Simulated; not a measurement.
# Mo4N2, PBE0: a self-consistent calculation at fixed positions

Program: an electronic-structure code (development build), plane waves with its own PAW datasets. The cell matches entry 1541975 of the Crystallography Open Database, at 1.048 times its volume per atom.

## Input

Lengths are in Å, energies in eV and positions fractional. Keys for the starting density, mixing and convergence are left out.

```yaml
crystal:
  lattice:
    - [0.0, 4.266804, 0.0]
    - [4.266804, 0.0, 0.0]
    - [2.133402, 2.133402, -4.063623]
  atoms:
    - { symbol: Mo, position: [0.258, 0.258, 0.484] }
    - { symbol: Mo, position: [0.008, 0.508, 0.984] }
    - { symbol: Mo, position: [0.492, 0.992, 0.016] }
    - { symbol: Mo, position: [0.742, 0.742, 0.516] }
    - { symbol: "N", position: [0.0, 0.0, 0.0] }
    - { symbol: "N", position: [0.75, 0.25, 0.5] }
kpoints:
  mp_grid: { grid: [3, 3, 3], shift: [0, 0, 0] }
magnetization:
  spin_polarized: false
scf:
  occupations: { method: cold, width: 0.1689 }
hamiltonian:
  pseudopotentials: { kind: paw }
  xc: pbe0
basis:
  ecutwfc: 420
```

## Result

The hybrid ran on the mesh above. Its free energy and density were then corrected to a 5×5×5 mesh, by adding the change that a PBE run showed between the two meshes.

- Free energy: -20599.0969 eV per cell, -3433.1828 eV per atom (its zero depends on the PAW datasets)
- Valence electrons: 66
- k-points at the start of the run: 6
- Spin: not polarised

Electrons near each atom are the smooth valence density's integral over a sphere (radii in Å: Mo 1.40, N 1.02). The spheres may overlap, only waves up to 11 Å⁻¹ are summed, and the values aren't ionic charges.

| Atom | Electrons |
|---|---|
| Mo 1 | 12.89 |
| Mo 2 | 12.89 |
| Mo 3 | 12.89 |
| Mo 4 | 12.89 |
| N 5 | 5.18 |
| N 6 | 5.18 |

Long-wave Fourier components of the smooth valence density, as its integral over the cell times exp(-iG·r), in electrons:

| h k l | d, Å | Re | Im |
|---|---|---|---|
| 0 1 0 | 3.778 | 2.79 | -2.79 |
| 0 1 1 | 3.778 | 2.79 | 2.79 |
| 1 0 0 | 3.778 | 2.79 | 2.79 |
| 1 0 1 | 3.778 | 2.79 | -2.79 |
| 1 1 0 | 2.422 | -17.9 | 0.00 |
| 1 1 2 | 2.422 | -17.9 | 0.00 |
| 1 -1 1 | 2.422 | -17.9 | 0.00 |
| 1 -1 -1 | 2.422 | -17.9 | 0.00 |
| 0 1 2 | 2.287 | 4.05 | -4.05 |
| 0 1 -1 | 2.287 | 4.05 | 4.05 |
| 1 0 2 | 2.287 | 4.05 | 4.05 |
| 1 0 -1 | 2.287 | 4.05 | -4.05 |
| 0 2 1 | 2.133 | 23.8 | 0.00 |
| 2 0 1 | 2.133 | 23.8 | 0.00 |

This state isn't known to be the ground state.
